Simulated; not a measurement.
# ClLi, r2SCAN: a self-consistent calculation at fixed positions

Program: an electronic-structure code (development build), plane waves with its own PAW datasets. The cell is a known structure type with other elements put in, at an estimated volume. It was generated, and needn't be a real material.

## Input

Lengths are in Å, energies in eV and positions fractional. Keys for the starting density, mixing and convergence are left out.

```yaml
crystal:
  lattice:
    - [0.0, 2.663496, 2.663496]
    - [2.663496, 0.0, 2.663496]
    - [2.663496, 2.663496, 0.0]
  atoms:
    - { symbol: Cl, position: [0.5, 0.5, 0.5] }
    - { symbol: Li, position: [0.0, 0.0, 0.0] }
kpoints:
  mp_grid: { grid: [6, 6, 6], shift: [0.0, 0.0, 0.0] }
magnetization:
  spin_polarized: false
scf:
  occupations: { method: cold, width: 0.0811 }
  lower_state_search: "off"
hamiltonian:
  pseudopotentials: { kind: paw }
  xc: r2scan
basis:
  ecutwfc: 500
```

## Result

- Free energy: -1292.7431 eV per cell, -646.3715 eV per atom (its zero depends on the PAW datasets)
- Energy extrapolated to zero smearing: -1292.7431 eV per cell
- Valence electrons: 10
- k-points at the start of the run: 16
- Spin: not polarised

Electrons near each atom are the smooth valence density's integral over a sphere (radii in Å: Cl 1.28, Li 1.40). The spheres may overlap, only waves up to 11 Å⁻¹ are summed, and the values aren't ionic charges.

| Atom | Electrons |
|---|---|
| Cl 1 | 6.25 |
| Li 2 | 2.48 |

Long-wave Fourier components of the smooth valence density, as its integral over the cell times exp(-iG·r), in electrons:

| h k l | d, Å | Re | Im |
|---|---|---|---|
| 1 1 1 | 3.075 | -1.85 | 0.00 |
| 0 0 1 | 3.075 | -1.85 | 0.00 |
| 0 1 0 | 3.075 | -1.85 | 0.00 |
| 1 0 0 | 3.075 | -1.85 | 0.00 |
| 0 1 1 | 2.663 | 4.61 | 0.00 |
| 1 0 1 | 2.663 | 4.61 | 0.00 |
| 1 1 0 | 2.663 | 4.61 | 0.00 |
| 1 1 2 | 1.883 | 2.51 | 0.00 |
| 1 -1 0 | 1.883 | 2.51 | 0.00 |
| 0 1 -1 | 1.883 | 2.51 | 0.00 |
| 1 0 -1 | 1.883 | 2.51 | 0.00 |
| 1 2 1 | 1.883 | 2.51 | 0.00 |
| 2 1 1 | 1.883 | 2.51 | 0.00 |
| 0 2 1 | 1.606 | 0.90 | 0.00 |

This state isn't known to be the ground state.
